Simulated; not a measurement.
# GeIn4O8, r2SCAN: a self-consistent calculation at fixed positions

Program: an electronic-structure code (development build), plane waves with its own PAW datasets. The cell is a known structure type with other elements put in, at an estimated volume. It was generated, and needn't be a real material.

## Input

Lengths are in Å, energies in eV and positions fractional. Keys for the starting density, mixing and convergence are left out.

```yaml
crystal:
  lattice:
    - [0.0, 3.154656, 0.0]
    - [6.387522, -1.577328, 0.0]
    - [-0.710485, 1.577328, -8.089609]
  atoms:
    - { symbol: Ge, position: [0.0, 0.0, 0.0] }
    - { symbol: In, position: [0.7576, 0.1556, 0.6404] }
    - { symbol: In, position: [0.2424, 0.8444, 0.3596] }
    - { symbol: In, position: [0.4621, 0.6433, 0.7191] }
    - { symbol: In, position: [0.5379, 0.3567, 0.2809] }
    - { symbol: O, position: [0.1627, 0.1071, 0.7817] }
    - { symbol: O, position: [0.8373, 0.8929, 0.2183] }
    - { symbol: O, position: [0.6446, 0.8274, 0.5382] }
    - { symbol: O, position: [0.3554, 0.1726, 0.4618] }
    - { symbol: O, position: [0.4403, 0.8068, 0.9262] }
    - { symbol: O, position: [0.5597, 0.1932, 0.0738] }
    - { symbol: O, position: [0.8912, 0.476, 0.6936] }
    - { symbol: O, position: [0.1088, 0.524, 0.3064] }
kpoints:
  mp_grid: { grid: [6, 3, 3], shift: [0.5, 0.5, 0.5] }
magnetization:
  spin_polarized: false
scf:
  occupations: { method: fermi_dirac }
  lower_state_search: "off"
hamiltonian:
  pseudopotentials: { kind: paw }
  xc: r2scan
basis:
  ecutwfc: 500
```

## Result

- Free energy: -31297.6981 eV per cell, -2407.5152 eV per atom (its zero depends on the PAW datasets)
- Energy extrapolated to zero smearing: -31297.6981 eV per cell
- Valence electrons: 114
- k-points at the start of the run: 27
- Spin: not polarised

Electrons near each atom are the smooth valence density's integral over a sphere (radii in Å: Ge 1.40, In 1.40, O 0.95). The spheres may overlap, only waves up to 11 Å⁻¹ are summed, and the values aren't ionic charges.

| Atom | Electrons |
|---|---|
| Ge 1 | 13.36 |
| In 2 | 12.03 |
| In 3 | 12.03 |
| In 4 | 12.48 |
| In 5 | 12.48 |
| O 6 | 5.83 |
| O 7 | 5.83 |
| O 8 | 5.84 |
| O 9 | 5.84 |
| O 10 | 5.78 |
| O 11 | 5.78 |
| O 12 | 5.91 |
| O 13 | 5.91 |

Long-wave Fourier components of the smooth valence density, as its integral over the cell times exp(-iG·r), in electrons:

| h k l | d, Å | Re | Im |
|---|---|---|---|
| 0 0 1 | 8.090 | -9.16 | 0.00 |
| 0 1 0 | 6.363 | 18.0 | 0.00 |
| 0 1 -1 | 5.229 | 12.0 | 0.00 |
| 0 1 1 | 4.801 | 9.49 | 0.00 |
| 0 0 2 | 4.045 | -11.8 | 0.00 |
| 0 1 -2 | 3.557 | 35.3 | 0.00 |
| 0 1 2 | 3.286 | 13.6 | 0.00 |
| 0 2 0 | 3.182 | -0.98 | 0.00 |
| 0 2 -1 | 3.053 | -17.2 | 0.00 |
| 1 0 0 | 3.020 | -6.71 | 0.00 |
| 1 -1 1 | 3.020 | -6.72 | 0.00 |
| 1 0 1 | 2.997 | 1.92 | 0.00 |
| 1 -1 0 | 2.997 | 1.92 | 0.00 |
| 0 2 1 | 2.876 | 35.5 | 0.00 |

This state isn't known to be the ground state.
